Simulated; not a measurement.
# Br4Zn8N4, r2SCAN: a self-consistent calculation at fixed positions

Program: an electronic-structure code (development build), plane waves with its own PAW datasets. The cell is a known structure type with other elements put in, at an estimated volume, with no exact symmetry. It was generated, and needn't be a real material.

## Input

Lengths are in Å, energies in eV and positions fractional. Keys for the starting density, mixing and convergence are left out.

```yaml
crystal:
  lattice:
    - [6.19722848, -0.03391502, -0.06207758]
    - [-0.04169918, 7.49317585, -0.16168472]
    - [-0.06080058, -0.12879845, 6.03789718]
  atoms:
    - { symbol: Br, position: [0.450764, 0.391047, 0.387141] }
    - { symbol: Br, position: [0.580322, 0.628794, 0.861097] }
    - { symbol: Br, position: [0.082671, 0.876719, 0.891398] }
    - { symbol: Br, position: [0.91707, 0.091145, 0.370082] }
    - { symbol: Zn, position: [0.624163, 0.691698, 0.353286] }
    - { symbol: Zn, position: [0.354166, 0.33665, 0.832452] }
    - { symbol: Zn, position: [0.865776, 0.166978, 0.856721] }
    - { symbol: Zn, position: [0.143874, 0.815804, 0.358069] }
    - { symbol: Zn, position: [0.504488, 0.945203, 0.652065] }
    - { symbol: Zn, position: [0.517995, 0.020886, 0.176937] }
    - { symbol: Zn, position: [0.011831, 0.446123, 0.167279] }
    - { symbol: Zn, position: [0.968521, 0.548131, 0.689445] }
    - { symbol: "N", position: [0.434223, 0.873211, 0.372472] }
    - { symbol: "N", position: [0.558689, 0.135732, 0.890087] }
    - { symbol: "N", position: [0.044256, 0.379068, 0.883002] }
    - { symbol: "N", position: [0.930465, 0.629641, 0.381129] }
kpoints:
  mp_grid: { grid: [3, 3, 3], shift: [0.0, 0.0, 0.5] }
magnetization:
  spin_polarized: false
scf:
  occupations: { method: gaussian, width: 0.0387 }
  lower_state_search: "off"
hamiltonian:
  pseudopotentials: { kind: paw }
  xc: r2scan
basis:
  ecutwfc: 500
```

## Result

- Free energy: -39322.7829 eV per cell, -2457.6739 eV per atom (its zero depends on the PAW datasets)
- Energy extrapolated to zero smearing: -39322.7829 eV per cell
- Valence electrons: 144
- k-points at the start of the run: 14
- Spin: not polarised

Electrons near each atom are the smooth valence density's integral over a sphere (radii in Å: Br 1.40, Zn 1.40, N 1.02). The spheres may overlap, only waves up to 11 Å⁻¹ are summed, and the values aren't ionic charges.

| Atom | Electrons |
|---|---|
| Br 1 | 6.15 |
| Br 2 | 6.17 |
| Br 3 | 6.14 |
| Br 4 | 6.16 |
| Zn 5 | 11.84 |
| Zn 6 | 11.38 |
| Zn 7 | 11.59 |
| Zn 8 | 11.80 |
| Zn 9 | 11.75 |
| Zn 10 | 11.87 |
| Zn 11 | 11.80 |
| Zn 12 | 11.70 |
| N 13 | 5.29 |
| N 14 | 4.86 |
| N 15 | 5.09 |
| N 16 | 4.92 |

Long-wave Fourier components of the smooth valence density, as its integral over the cell times exp(-iG·r), in electrons:

| h k l | d, Å | Re | Im |
|---|---|---|---|
| 0 1 0 | 7.488 | 0.93 | 4.82 |
| 1 0 0 | 6.196 | -0.96 | 3.00 |
| 0 0 1 | 6.033 | -1.09 | 0.29 |
| 1 -1 0 | 4.801 | -25.1 | 4.87 |
| 0 1 -1 | 4.800 | -20.6 | -22.7 |
| 1 1 0 | 4.746 | -24.7 | -1.65 |
| 0 1 1 | 4.602 | 17.7 | -30.7 |
| 1 0 -1 | 4.367 | 5.93 | -1.76 |
| 1 0 1 | 4.279 | 4.21 | 1.67 |
| 1 1 -1 | 3.811 | 8.08 | 7.47 |
| 1 -1 1 | 3.778 | -5.91 | 11.9 |
| 0 2 0 | 3.744 | 10.5 | 5.20 |
| 1 -1 -1 | 3.735 | 2.96 | 5.47 |
| 1 1 1 | 3.655 | -8.18 | 6.33 |

This state isn't known to be the ground state.
